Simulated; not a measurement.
# Mg2V4O8, r2SCAN: a self-consistent calculation at fixed positions

Program: an electronic-structure code (development build), plane waves with its own PAW datasets. The cell is a slab in vacuum. It was generated, and needn't be a real material.

## Input

Lengths are in Å, energies in eV and positions fractional. Keys for the starting density, mixing and convergence are left out.

```yaml
crystal:
  lattice:
    - [5.987538, 0.0, 0.0]
    - [-3.158312, 9.958959, 0.0]
    - [0.0, 0.0, 19.01008008]
  atoms:
    - { symbol: Mg, position: [0.867591, 0.23089, 0.49741067] }
    - { symbol: Mg, position: [0.047501, 0.583824, 0.52750766] }
    - { symbol: V, position: [0.597711, 0.679268, 0.44713121] }
    - { symbol: V, position: [0.950842, 0.908167, 0.51358008] }
    - { symbol: V, position: [0.449739, 0.902402, 0.51183435] }
    - { symbol: V, position: [0.430473, 0.404905, 0.51173978] }
    - { symbol: O, position: [0.138357, 0.777146, 0.54448163] }
    - { symbol: O, position: [0.174595, 0.279778, 0.54825454] }
    - { symbol: O, position: [0.291354, 0.547721, 0.47494658] }
    - { symbol: O, position: [0.632788, 0.783277, 0.53728255] }
    - { symbol: O, position: [0.767275, 0.550494, 0.47693023] }
    - { symbol: O, position: [0.765837, 0.029072, 0.4807887] }
    - { symbol: O, position: [0.266917, 0.030242, 0.48897622] }
    - { symbol: O, position: [0.612936, 0.275042, 0.5528688] }
kpoints:
  mp_grid: { grid: [3, 2, 1], shift: [0.0, 0.0, 0.0] }
magnetization:
  spin_polarized: false
scf:
  occupations: { method: fermi_dirac }
  lower_state_search: "off"
hamiltonian:
  pseudopotentials: { kind: paw }
  xc: r2scan
efield:
  axis: 3
  dipole_correction: true
basis:
  ecutwfc: 500
```

## Result

- Free energy: -20069.0750 eV per cell, -1433.5054 eV per atom (its zero depends on the PAW datasets)
- Energy extrapolated to zero smearing: -20068.8833 eV per cell
- Valence electrons: 120
- k-points at the start of the run: 4
- Spin: not polarised

Electrons near each atom are the smooth valence density's integral over a sphere (radii in Å: Mg 1.40, V 1.40, O 0.95). The spheres may overlap, only waves up to 11 Å⁻¹ are summed, and the values aren't ionic charges.

| Atom | Electrons |
|---|---|
| Mg 1 | 9.20 |
| Mg 2 | 9.68 |
| V 3 | 12.11 |
| V 4 | 12.20 |
| V 5 | 12.28 |
| V 6 | 12.24 |
| O 7 | 5.67 |
| O 8 | 5.60 |
| O 9 | 5.70 |
| O 10 | 5.68 |
| O 11 | 5.67 |
| O 12 | 5.66 |
| O 13 | 5.54 |
| O 14 | 5.50 |

Long-wave Fourier components of the smooth valence density, as its integral over the cell times exp(-iG·r), in electrons:

| h k l | d, Å | Re | Im |
|---|---|---|---|
| 0 0 1 | 19.010 | -116 | 4.28 |
| 0 1 0 | 9.959 | -1.42 | 14.4 |
| 0 0 2 | 9.505 | 107 | -8.17 |
| 0 1 1 | 8.822 | 4.18 | -12.1 |
| 0 1 -1 | 8.822 | -2.20 | -15.4 |
| 0 1 2 | 6.876 | -5.39 | 8.88 |
| 0 1 -2 | 6.876 | 5.82 | 14.9 |
| 0 0 3 | 6.337 | -92.0 | 11.3 |
| 1 -1 0 | 5.760 | 8.74 | 7.25 |
| 1 0 0 | 5.707 | -7.83 | 4.04 |
| 1 -1 1 | 5.512 | -4.82 | -10.5 |
| 1 -1 -1 | 5.512 | -11.5 | -3.60 |
| 1 0 1 | 5.466 | 10.8 | -0.70 |
| 1 0 -1 | 5.466 | 3.63 | -6.87 |

This state isn't known to be the ground state.
